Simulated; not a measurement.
# K2O4Cr2, r2SCAN +U: a self-consistent calculation at fixed positions

Program: an electronic-structure code (development build), plane waves with its own PAW datasets. The cell matches entry 1534559 of the Crystallography Open Database, at 1.040 times its volume per atom.

## Input

Lengths are in Å, energies in eV and positions fractional. Keys for the starting density, mixing and convergence are left out.

```yaml
crystal:
  lattice:
    - [1.54193251, 0.8902388, 6.04170065]
    - [-1.54193251, 0.8902388, 6.04170065]
    - [0.0, -3.56095521, 12.08340131]
  atoms:
    - { symbol: K, position: [0.0, 0.0, 0.0] }
    - { symbol: K, position: [0.0, 0.0, 0.5] }
    - { symbol: O, position: [0.2241, 0.2241, 0.11205] }
    - { symbol: O, position: [0.2241, 0.2241, 0.61205] }
    - { symbol: O, position: [0.7759, 0.7759, 0.38795] }
    - { symbol: O, position: [0.7759, 0.7759, 0.88795] }
    - { symbol: Cr, position: [0.5, 0.5, 0.25] }
    - { symbol: Cr, position: [0.5, 0.5, 0.75] }
kpoints:
  mp_grid: { grid: [7, 7, 4], shift: [0.0, 0.0, 0.0] }
magnetization:
  spin_polarized: true
scf:
  occupations: { method: fermi_dirac, width: 0.0424 }
hamiltonian:
  pseudopotentials: { kind: paw }
  xc: r2scan
  hubbard:
    projectors: atomic
    sites: [{ species: Cr, l: d, u: 4.81, j: 0.71 }]
basis:
  ecutwfc: 500
```

## Result

- Free energy: -12126.1099 eV per cell, -1515.7637 eV per atom (its zero depends on the PAW datasets)
- Energy extrapolated to zero smearing: -12126.1099 eV per cell
- Valence electrons: 70
- k-points at the start of the run: 99 (the crystal's symmetry wasn't imposed)
- Spin: collinear
- Total spin moment of the cell: about -6.0 μB

Electrons near each atom are the smooth valence density's integral over a sphere (radii in Å: K 1.40, O 0.95, Cr 1.40). The spheres may overlap, only waves up to 11 Å⁻¹ are summed, and the values aren't ionic charges. The spin moments are the program's own, from other spheres that don't overlap.

| Atom | Electrons | Spin moment, μB |
|---|---|---|
| K 1 | 7.96 | 0.00 |
| K 2 | 7.96 | 0.00 |
| O 3 | 5.74 | 0.03 |
| O 4 | 5.74 | 0.03 |
| O 5 | 5.74 | 0.03 |
| O 6 | 5.74 | 0.03 |
| Cr 7 | 13.59 | -2.55 |
| Cr 8 | 13.59 | -2.55 |

Long-wave Fourier components of the smooth valence density, as its integral over the cell times exp(-iG·r), in electrons:

| h k l | d, Å | Re | Im |
|---|---|---|---|
| 1 1 2 | 6.042 | -20.4 | 0.00 |
| 2 2 4 | 3.021 | 18.2 | 0.00 |
| 0 0 2 | 2.642 | -5.38 | 0.00 |
| 0 1 0 | 2.642 | -5.38 | 0.00 |
| 1 0 0 | 2.642 | -5.38 | 0.00 |
| 1 1 0 | 2.562 | 9.80 | 0.00 |
| 0 1 2 | 2.562 | 9.80 | 0.00 |
| 1 0 2 | 2.562 | 9.80 | 0.00 |
| 1 1 4 | 2.301 | 34.3 | 0.00 |
| 1 2 2 | 2.301 | 34.3 | 0.00 |
| 2 1 2 | 2.301 | 34.3 | 0.00 |
| 2 2 2 | 2.150 | 2.05 | 0.00 |
| 1 2 4 | 2.150 | 2.05 | 0.00 |
| 2 1 4 | 2.150 | 2.05 | 0.00 |

This state isn't known to be the ground state.
